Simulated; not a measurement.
# Cl4S4Hg6, r2SCAN: a self-consistent calculation at fixed positions

Program: an electronic-structure code (development build), plane waves with its own PAW datasets. The cell is a known structure type with other elements put in, at an estimated volume. It was generated, and needn't be a real material.

## Input

Lengths are in Å, energies in eV and positions fractional. Keys for the starting density, mixing and convergence are left out.

```yaml
crystal:
  lattice:
    - [-4.496445, 4.496445, 4.496445]
    - [4.496445, -4.496445, 4.496445]
    - [4.496445, 4.496445, -4.496445]
  atoms:
    - { symbol: Cl, position: [0.05, 0.05, 0.05] }
    - { symbol: Cl, position: [0.5, 0.0, 0.45] }
    - { symbol: Cl, position: [0.45, 0.5, 0.0] }
    - { symbol: Cl, position: [0.0, 0.45, 0.5] }
    - { symbol: S, position: [0.56, 0.56, 0.56] }
    - { symbol: S, position: [0.5, 0.0, 0.94] }
    - { symbol: S, position: [0.94, 0.5, 0.0] }
    - { symbol: S, position: [0.0, 0.94, 0.5] }
    - { symbol: Hg, position: [0.25, 0.562, 0.312] }
    - { symbol: Hg, position: [0.75, 0.938, 0.188] }
    - { symbol: Hg, position: [0.312, 0.25, 0.562] }
    - { symbol: Hg, position: [0.188, 0.75, 0.938] }
    - { symbol: Hg, position: [0.562, 0.312, 0.25] }
    - { symbol: Hg, position: [0.938, 0.188, 0.75] }
kpoints:
  mp_grid: { grid: [3, 3, 3], shift: [0.5, 0.5, 0.5] }
magnetization:
  spin_polarized: false
scf:
  occupations: { method: fermi_dirac }
  lower_state_search: "off"
hamiltonian:
  pseudopotentials: { kind: paw }
  xc: r2scan
basis:
  ecutwfc: 500
```

## Result

- Free energy: -90931.1573 eV per cell, -6495.0827 eV per atom (its zero depends on the PAW datasets)
- Energy extrapolated to zero smearing: -90931.1573 eV per cell
- Valence electrons: 172
- k-points at the start of the run: 4
- Spin: not polarised

Electrons near each atom are the smooth valence density's integral over a sphere (radii in Å: Cl 1.28, S 1.32, Hg 1.40). The spheres may overlap, only waves up to 11 Å⁻¹ are summed, and the values aren't ionic charges.

| Atom | Electrons |
|---|---|
| Cl 1 | 6.18 |
| Cl 2 | 6.18 |
| Cl 3 | 6.18 |
| Cl 4 | 6.18 |
| S 5 | 5.18 |
| S 6 | 5.18 |
| S 7 | 5.18 |
| S 8 | 5.18 |
| Hg 9 | 18.45 |
| Hg 10 | 18.45 |
| Hg 11 | 18.45 |
| Hg 12 | 18.45 |
| Hg 13 | 18.45 |
| Hg 14 | 18.45 |

Long-wave Fourier components of the smooth valence density, as its integral over the cell times exp(-iG·r), in electrons:

| h k l | d, Å | Re | Im |
|---|---|---|---|
| 0 0 1 | 6.359 | 0.00 | -19.4 |
| 0 1 0 | 6.359 | 0.00 | -19.4 |
| 0 1 -1 | 6.359 | 0.00 | 19.4 |
| 1 0 0 | 6.359 | 0.00 | -19.4 |
| 1 0 -1 | 6.359 | 0.00 | -19.4 |
| 1 -1 0 | 6.359 | 0.00 | 19.4 |
| 1 1 -1 | 4.496 | -18.2 | 0.00 |
| 1 -1 1 | 4.496 | -18.2 | 0.00 |
| 1 -1 -1 | 4.496 | -18.2 | 0.00 |
| 0 1 1 | 3.671 | 18.3 | 32.5 |
| 0 1 -2 | 3.671 | 18.3 | 32.5 |
| 0 2 -1 | 3.671 | -18.3 | 32.5 |
| 1 0 1 | 3.671 | 18.3 | 32.5 |
| 1 0 -2 | 3.671 | -18.3 | -32.5 |

This state isn't known to be the ground state.
